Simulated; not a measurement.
# Cu2Ge2Ca, r2SCAN: a self-consistent calculation at fixed positions

Program: an electronic-structure code (development build), plane waves with its own PAW datasets. The cell is a known structure type with other elements put in, then strained and with its atoms displaced. It was generated, and needn't be a real material.

## Input

Lengths are in Å, energies in eV and positions fractional. Keys for the starting density, mixing and convergence are left out.

```yaml
crystal:
  lattice:
    - [-0.00674, 3.961725, -0.011245]
    - [4.040047, -0.00674, 0.002473]
    - [2.013532, 1.991686, -5.124841]
  atoms:
    - { symbol: Cu, position: [0.690367, 0.274616, 0.474916] }
    - { symbol: Cu, position: [0.297401, 0.762761, 0.483135] }
    - { symbol: Ge, position: [0.41367, 0.46117, 0.246883] }
    - { symbol: Ge, position: [0.648294, 0.615714, 0.757152] }
    - { symbol: Ca, position: [0.998522, 0.994196, 0.017865] }
kpoints:
  mp_grid: { grid: [5, 5, 4], shift: [0.0, 0.5, 0.5] }
magnetization:
  spin_polarized: false
scf:
  occupations: { method: fermi_dirac }
  lower_state_search: "off"
hamiltonian:
  pseudopotentials: { kind: paw }
  xc: r2scan
basis:
  ecutwfc: 500
```

## Result

- Free energy: -23690.1944 eV per cell, -4738.0389 eV per atom (its zero depends on the PAW datasets)
- Energy extrapolated to zero smearing: -23690.1636 eV per cell
- Valence electrons: 76
- k-points at the start of the run: 50
- Spin: not polarised

Electrons near each atom are the smooth valence density's integral over a sphere (radii in Å: Cu 1.40, Ge 1.40, Ca 1.40). The spheres may overlap, only waves up to 11 Å⁻¹ are summed, and the values aren't ionic charges.

| Atom | Electrons |
|---|---|
| Cu 1 | 19.18 |
| Cu 2 | 19.08 |
| Ge 3 | 13.91 |
| Ge 4 | 13.18 |
| Ca 5 | 8.54 |

Long-wave Fourier components of the smooth valence density, as the integral over the cell of the density times exp(-iG·r), in electrons:

| h k l | d, Å | Re | Im |
|---|---|---|---|
| 0 0 1 | 5.120 | -25.5 | -5.43 |
| 0 1 0 | 3.760 | -13.3 | 5.00 |
| 0 1 1 | 3.757 | -3.43 | 2.22 |
| 1 0 1 | 3.702 | 2.91 | 4.34 |
| 1 0 0 | 3.688 | -19.6 | 2.75 |
| 1 -1 0 | 2.833 | -2.68 | -3.41 |
| 1 1 1 | 2.824 | -5.56 | -9.55 |
| 0 1 -1 | 2.609 | 14.1 | -1.47 |
| 0 1 2 | 2.606 | 19.8 | -4.88 |
| 1 0 2 | 2.593 | 6.99 | -6.85 |
| 1 0 -1 | 2.579 | 24.3 | -2.28 |
| 0 0 2 | 2.560 | 13.0 | 6.40 |
| 1 -1 1 | 2.484 | 32.7 | 6.45 |
| 1 1 2 | 2.476 | 24.6 | 5.91 |

This state isn't known to be the ground state.
